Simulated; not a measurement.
# Pd2Sr, PBE with spin-orbit coupling: a self-consistent calculation at fixed positions

Program: an electronic-structure code (development build), plane waves with its own PAW datasets. The cell is a known structure type with other elements put in, then strained and with its atoms displaced. It was generated, and needn't be a real material.

## Input

Lengths are in Å, energies in eV and positions fractional. Keys for the starting density, mixing and convergence are left out.

```yaml
crystal:
  lattice:
    - [-0.006837, 4.514048, -0.028191]
    - [4.239071, -0.006837, -0.08421]
    - [2.214156, 2.286426, -5.263294]
  atoms:
    - { symbol: Pd, position: [0.702858, 0.233864, 0.548067], spin: 1, spin_axis: [0.35998, 0.37173, -0.85571] }
    - { symbol: Pd, position: [0.253433, 0.744468, 0.509388], spin: 1, spin_axis: [0.35998, 0.37173, -0.85571] }
    - { symbol: Sr, position: [0.035107, 0.003817, 0.969752] }
kpoints:
  mp_grid: { grid: [5, 5, 4], shift: [0.5, 0.5, 0.0] }
magnetization:
  noncollinear: true
  spin_orbit: true
scf:
  occupations: { method: fermi_dirac }
hamiltonian:
  pseudopotentials: { kind: paw_fr }
  xc: pbe
basis:
  ecutwfc: 420
```

## Result

- Free energy: -17494.5953 eV per cell, -5831.5318 eV per atom (its zero depends on the PAW datasets)
- Energy extrapolated to zero smearing: -17494.5649 eV per cell
- Valence electrons: 46
- k-points at the start of the run: 100
- Spin: spinor wavefunctions, with every site's spin moment under 0.01 μB

Electrons near each atom are the smooth valence density's integral over a sphere (radii in Å: Pd 1.40, Sr 1.40). The spheres may overlap, only waves up to 11 Å⁻¹ are summed, and the values aren't ionic charges.

| Atom | Electrons |
|---|---|
| Pd 1 | 17.02 |
| Pd 2 | 17.01 |
| Sr 3 | 7.98 |

Long-wave Fourier components of the smooth valence density, as its integral over the cell times exp(-iG·r), in electrons:

| h k l | d, Å | Re | Im |
|---|---|---|---|
| 0 0 1 | 5.204 | -23.3 | 6.98 |
| 1 0 1 | 4.160 | 7.32 | -0.23 |
| 1 0 0 | 4.122 | 1.57 | -1.99 |
| 0 1 1 | 3.978 | 8.42 | 0.73 |
| 0 1 0 | 3.872 | 6.82 | -0.09 |
| 1 -1 0 | 3.095 | -18.9 | -2.59 |
| 1 1 1 | 3.084 | -18.9 | -0.87 |
| 1 0 2 | 2.768 | 5.88 | 0.26 |
| 0 1 2 | 2.737 | -0.41 | 2.72 |
| 1 0 -1 | 2.734 | 9.38 | 0.27 |
| 1 1 2 | 2.697 | 25.0 | -2.80 |
| 1 -1 -1 | 2.683 | 23.6 | 3.60 |
| 1 -1 1 | 2.637 | 24.6 | -2.40 |
| 0 1 -1 | 2.635 | 0.73 | -1.60 |

This state isn't known to be the ground state.
